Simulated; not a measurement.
# Pb2Pt4O8, r2SCAN: a self-consistent calculation at fixed positions

Program: an electronic-structure code (development build), plane waves with its own PAW datasets. The cell is a slab in vacuum. It was generated, and needn't be a real material.

## Input

Lengths are in Å, energies in eV and positions fractional. Keys for the starting density, mixing and convergence are left out.

```yaml
crystal:
  lattice:
    - [5.364703, 0.0, 0.0]
    - [-1.875036, 5.81587, 0.0]
    - [0.0, 0.0, 18.520493]
  atoms:
    - { symbol: Pb, position: [0.982062, 0.136594, 0.139286] }
    - { symbol: Pb, position: [0.625025, 0.467311, 0.236821] }
    - { symbol: Pt, position: [0.482014, 0.547001, 0.038283] }
    - { symbol: Pt, position: [0.352633, 0.762366, 0.190561] }
    - { symbol: Pt, position: [0.968754, 0.564609, 0.038205] }
    - { symbol: Pt, position: [0.457173, 0.098311, 0.036255] }
    - { symbol: O, position: [0.111777, 0.753873, 0.266036] }
    - { symbol: O, position: [0.520168, 0.84429, 0.099052] }
    - { symbol: O, position: [0.10197, 0.884982, 0.037407] }
    - { symbol: O, position: [0.860316, 0.205941, 0.027451] }
    - { symbol: O, position: [0.024193, 0.51585, 0.120072] }
    - { symbol: O, position: [0.599694, 0.040007, 0.221324] }
    - { symbol: O, position: [0.207469, 0.23779, 0.277228] }
    - { symbol: O, position: [0.449471, 0.297626, 0.098962] }
kpoints:
  mp_grid: { grid: [4, 3, 1], shift: [0.0, 0.5, 0.0] }
magnetization:
  spin_polarized: false
scf:
  occupations: { method: fermi_dirac }
  lower_state_search: "off"
hamiltonian:
  pseudopotentials: { kind: paw }
  xc: r2scan
basis:
  ecutwfc: 500
```

## Result

- Free energy: -78512.6378 eV per cell, -5608.0456 eV per atom (its zero depends on the PAW datasets)
- Energy extrapolated to zero smearing: -78512.4837 eV per cell
- Valence electrons: 148
- k-points at the start of the run: 7
- Spin: not polarised

Electrons near each atom are the smooth valence density's integral over a sphere (radii in Å: Pb 1.40, Pt 1.40, O 0.95). The spheres may overlap, only waves up to 11 Å⁻¹ are summed, and the values aren't ionic charges.

| Atom | Electrons |
|---|---|
| Pb 1 | 11.89 |
| Pb 2 | 11.79 |
| Pt 3 | 17.23 |
| Pt 4 | 17.47 |
| Pt 5 | 18.26 |
| Pt 6 | 17.80 |
| O 7 | 5.48 |
| O 8 | 5.75 |
| O 9 | 5.75 |
| O 10 | 5.63 |
| O 11 | 6.08 |
| O 12 | 5.59 |
| O 13 | 5.32 |
| O 14 | 5.98 |

Long-wave Fourier components of the smooth valence density, as the integral over the cell of the density times exp(-iG·r), in electrons:

| h k l | d, Å | Re | Im |
|---|---|---|---|
| 0 0 1 | 18.520 | 93.0 | -84.2 |
| 0 0 2 | 9.260 | 15.8 | -69.5 |
| 0 0 3 | 6.173 | 12.7 | -24.5 |
| 0 1 0 | 5.816 | -11.1 | 2.63 |
| 0 1 1 | 5.549 | -3.51 | 3.49 |
| 0 1 -1 | 5.549 | -12.4 | -4.24 |
| 1 0 0 | 5.106 | -16.1 | -12.3 |
| 0 1 2 | 4.925 | -3.19 | -5.07 |
| 0 1 -2 | 4.925 | -8.63 | -8.38 |
| 1 0 1 | 4.922 | -19.1 | 6.26 |
| 1 0 -1 | 4.922 | 0.49 | -14.2 |
| 0 0 4 | 4.630 | 32.9 | -30.2 |
| 1 -1 0 | 4.600 | -17.3 | -6.97 |
| 1 0 2 | 4.471 | -2.57 | 12.0 |

This state isn't known to be the ground state.
